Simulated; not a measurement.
# Ba2Ti2O6, r2SCAN: a self-consistent calculation at fixed positions

Program: an electronic-structure code (development build), plane waves with its own PAW datasets. The cell matches entry 1559963 of the Crystallography Open Database, at 1.040 times its volume per atom.

## Input

Lengths are in Å, energies in eV and positions fractional. Keys for the starting density, mixing and convergence are left out.

```yaml
crystal:
  lattice:
    - [4.08915574, 0.0, 0.0]
    - [0.0, 4.08915574, 0.0]
    - [0.0, 0.0, 8.17831149]
  atoms:
    - { symbol: Ba, position: [0.0, 0.0, 0.0] }
    - { symbol: Ba, position: [0.0, 0.0, 0.5] }
    - { symbol: Ti, position: [0.5, 0.5, 0.25] }
    - { symbol: Ti, position: [0.5, 0.5, 0.75] }
    - { symbol: O, position: [0.5, 0.5, 0.0] }
    - { symbol: O, position: [0.5, 0.5, 0.5] }
    - { symbol: O, position: [0.0, 0.5, 0.25] }
    - { symbol: O, position: [0.0, 0.5, 0.75] }
    - { symbol: O, position: [0.5, 0.0, 0.25] }
    - { symbol: O, position: [0.5, 0.0, 0.75] }
kpoints:
  mp_grid: { grid: [5, 5, 3], shift: [0.5, 0.5, 0.5] }
magnetization:
  spin_polarized: false
scf:
  occupations: { method: fermi_dirac }
hamiltonian:
  pseudopotentials: { kind: paw }
  xc: r2scan
basis:
  ecutwfc: 500
```

## Result

- Free energy: -20367.2530 eV per cell, -2036.7253 eV per atom (its zero depends on the PAW datasets)
- Energy extrapolated to zero smearing: -20367.2530 eV per cell
- Valence electrons: 80
- k-points at the start of the run: 12
- Spin: not polarised

Electrons near each atom are the smooth valence density's integral over a sphere (radii in Å: Ba 1.40, Ti 1.40, O 0.95). The spheres may overlap, only waves up to 11 Å⁻¹ are summed, and the values aren't ionic charges.

| Atom | Electrons |
|---|---|
| Ba 1 | 7.39 |
| Ba 2 | 7.39 |
| Ti 3 | 11.30 |
| Ti 4 | 11.30 |
| O 5 | 5.70 |
| O 6 | 5.70 |
| O 7 | 5.70 |
| O 8 | 5.70 |
| O 9 | 5.70 |
| O 10 | 5.70 |

Long-wave Fourier components of the smooth valence density, as its integral over the cell times exp(-iG·r), in electrons:

| h k l | d, Å | Re | Im |
|---|---|---|---|
| 0 0 2 | 4.089 | -17.1 | 0.00 |
| 0 1 0 | 4.089 | -17.1 | 0.00 |
| 1 0 0 | 4.089 | -17.1 | 0.00 |
| 0 1 2 | 2.892 | 11.3 | 0.00 |
| 0 1 -2 | 2.892 | 11.3 | 0.00 |
| 1 0 2 | 2.892 | 11.3 | 0.00 |
| 1 0 -2 | 2.892 | 11.3 | 0.00 |
| 1 1 0 | 2.892 | 11.3 | 0.00 |
| 1 -1 0 | 2.892 | 11.3 | 0.00 |
| 1 1 2 | 2.361 | 14.7 | 0.00 |
| 1 1 -2 | 2.361 | 14.7 | 0.00 |
| 1 -1 2 | 2.361 | 14.7 | 0.00 |
| 1 -1 -2 | 2.361 | 14.7 | 0.00 |
| 0 0 4 | 2.045 | 30.6 | 0.00 |

This state isn't known to be the ground state.
